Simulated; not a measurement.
# Bi2Yb2Sm, PBE: a self-consistent calculation at fixed positions

Program: an electronic-structure code (development build), plane waves with its own PAW datasets. The cell is a crystal's, with a point defect. It was generated, and needn't be a real material.

## Input

Lengths are in Å, energies in eV and positions fractional. Keys for the starting density, mixing and convergence are left out.

```yaml
crystal:
  lattice:
    - [4.626234, -0.014261, -0.010129]
    - [-2.325467, 4.07811, -0.033565]
    - [-0.018561, -0.081739, 8.490668]
  atoms:
    - { symbol: Bi, position: [0.334024, 0.668214, 0.245717] }
    - { symbol: Bi, position: [0.63896, 0.312768, 0.744257] }
    - { symbol: Yb, position: [0.370466, 0.692712, 0.757877], spin: 0.09 }
    - { symbol: Yb, position: [0.665767, 0.312078, 0.25105], spin: -0.09 }
    - { symbol: Sm, position: [0.001392, 0.01141, 0.003405], spin: 0.0 }
kpoints:
  mp_grid: { grid: [5, 5, 2], shift: [0.5, 0.0, 0.5] }
magnetization:
  spin_polarized: true
scf:
  occupations: { method: gaussian, width: 0.2118 }
  lower_state_search: "off"
hamiltonian:
  pseudopotentials: { kind: paw }
  xc: pbe
basis:
  ecutwfc: 420
```

## Result

- Free energy: -60626.6028 eV per cell, -12125.3206 eV per atom (its zero depends on the PAW datasets)
- Valence electrons: 94
- Spin: collinear
- Total spin moment of the cell: about -6.0 μB

Electrons near each atom are the smooth valence density's integral over a sphere (radii in Å: Bi 1.40, Yb 1.40, Sm 1.40). The spheres may overlap, only waves up to 11 Å⁻¹ are summed, and the values aren't ionic charges. The spin moments are the program's own, from other spheres that don't overlap.

| Atom | Electrons | Spin moment, μB |
|---|---|---|
| Bi 1 | 13.29 | 0.03 |
| Bi 2 | 13.28 | 0.03 |
| Yb 3 | 22.40 | 0.10 |
| Yb 4 | 22.36 | 0.09 |
| Sm 5 | 13.82 | -5.83 |

Long-wave Fourier components of the smooth valence density, as its integral over the cell times exp(-iG·r), in electrons:

| h k l | d, Å | Re | Im |
|---|---|---|---|
| 0 0 1 | 8.489 | 15.4 | -0.34 |
| 0 0 2 | 4.245 | -48.9 | 0.31 |
| 0 1 0 | 4.070 | -11.9 | -1.13 |
| 1 -1 0 | 4.033 | -18.7 | 2.41 |
| 1 0 0 | 4.011 | -23.3 | 1.50 |
| 0 1 -1 | 3.698 | 26.7 | -0.61 |
| 1 -1 1 | 3.651 | -4.05 | 5.38 |
| 1 0 -1 | 3.646 | -3.49 | 3.55 |
| 0 1 1 | 3.643 | -6.69 | 2.09 |
| 1 -1 -1 | 3.635 | 23.8 | -1.21 |
| 1 0 1 | 3.608 | 22.9 | -6.15 |
| 0 1 -2 | 2.966 | 29.0 | 0.27 |
| 1 0 -2 | 2.935 | 35.7 | -0.56 |
| 1 -1 2 | 2.932 | 31.5 | -1.64 |

This state isn't known to be the ground state. An open f shell has many self-consistent states, and a run often ends in a higher one.
